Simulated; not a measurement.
# Cd2Cr4O8, a composed functional: a self-consistent calculation at fixed positions

Program: an electronic-structure code (development build), plane waves with its own PAW datasets. The cell is strained, with displaced atoms. It was generated, and needn't be a real material.

## Input

Lengths are in Å, energies in eV and positions fractional. Keys for the starting density, mixing and convergence are left out.

```yaml
crystal:
  lattice:
    - [-0.045317, 4.328523, 4.400135]
    - [4.28808, -0.024808, 4.379626]
    - [4.231061, 4.250994, 0.032211]
  atoms:
    - { symbol: Cd, position: [0.997606, 0.005124, 0.987567] }
    - { symbol: Cd, position: [0.21179, 0.268801, 0.260898] }
    - { symbol: Cr, position: [0.650819, 0.604573, 0.615219] }
    - { symbol: Cr, position: [0.100156, 0.636785, 0.626733] }
    - { symbol: Cr, position: [0.661434, 0.578238, 0.122434] }
    - { symbol: Cr, position: [0.642659, 0.143783, 0.604026] }
    - { symbol: O, position: [0.373943, 0.414305, 0.367889] }
    - { symbol: O, position: [0.392683, 0.851496, 0.905935] }
    - { symbol: O, position: [0.382569, 0.393277, 0.825747] }
    - { symbol: O, position: [0.867922, 0.412314, 0.868172] }
    - { symbol: O, position: [0.865835, 0.363378, 0.394638] }
    - { symbol: O, position: [0.856812, 0.86871, 0.879593] }
    - { symbol: O, position: [0.388716, 0.881259, 0.343835] }
    - { symbol: O, position: [0.859473, 0.8337, 0.444656] }
kpoints:
  mp_grid: { grid: [4, 4, 4], shift: [0.5, 0.5, 0.0] }
magnetization:
  spin_polarized: false
scf:
  occupations: { method: fermi_dirac }
  lower_state_search: "off"
hamiltonian:
  pseudopotentials: { kind: paw }
  xc:
    exchange: { pbe: { weight: 1.0, kappa: 1.028, mu: 0.1197 } }
    correlation: pbe
basis:
  ecutwfc: 420
```

## Result

- Free energy: -34192.5443 eV per cell, -2442.3246 eV per atom (its zero depends on the PAW datasets)
- Energy extrapolated to zero smearing: -34192.2385 eV per cell
- Valence electrons: 144
- k-points at the start of the run: 32
- Spin: not polarised

Electrons near each atom are the smooth valence density's integral over a sphere (radii in Å: Cd 1.40, Cr 1.40, O 0.95). The spheres may overlap, only waves up to 11 Å⁻¹ are summed, and the values aren't ionic charges.

| Atom | Electrons |
|---|---|
| Cd 1 | 19.24 |
| Cd 2 | 19.74 |
| Cr 3 | 13.66 |
| Cr 4 | 13.91 |
| Cr 5 | 13.94 |
| Cr 6 | 13.61 |
| O 7 | 5.63 |
| O 8 | 5.58 |
| O 9 | 5.62 |
| O 10 | 5.76 |
| O 11 | 5.89 |
| O 12 | 5.68 |
| O 13 | 5.57 |
| O 14 | 5.72 |

Long-wave Fourier components of the smooth valence density, as the integral over the cell of the density times exp(-iG·r), in electrons:

| h k l | d, Å | Re | Im |
|---|---|---|---|
| 1 0 0 | 5.042 | 7.79 | 7.55 |
| 0 1 0 | 5.011 | -8.48 | -1.28 |
| 1 1 1 | 4.971 | -3.97 | -2.22 |
| 0 0 1 | 4.922 | -3.57 | 1.40 |
| 1 1 0 | 4.373 | 0.78 | -3.02 |
| 1 0 1 | 4.301 | -4.04 | -0.92 |
| 0 1 1 | 4.281 | -0.69 | 3.67 |
| 2 1 1 | 3.086 | 27.0 | 1.43 |
| 1 -1 0 | 3.071 | 25.0 | -2.99 |
| 1 2 1 | 3.064 | 27.5 | 7.53 |
| 1 0 -1 | 3.055 | 27.2 | -3.10 |
| 0 1 -1 | 3.048 | 28.9 | 0.29 |
| 1 1 2 | 2.999 | 27.4 | -0.06 |
| 2 1 0 | 2.641 | 16.5 | 22.2 |

This state isn't known to be the ground state. Spin polarisation was switched off, and a magnetic state may lie much lower.
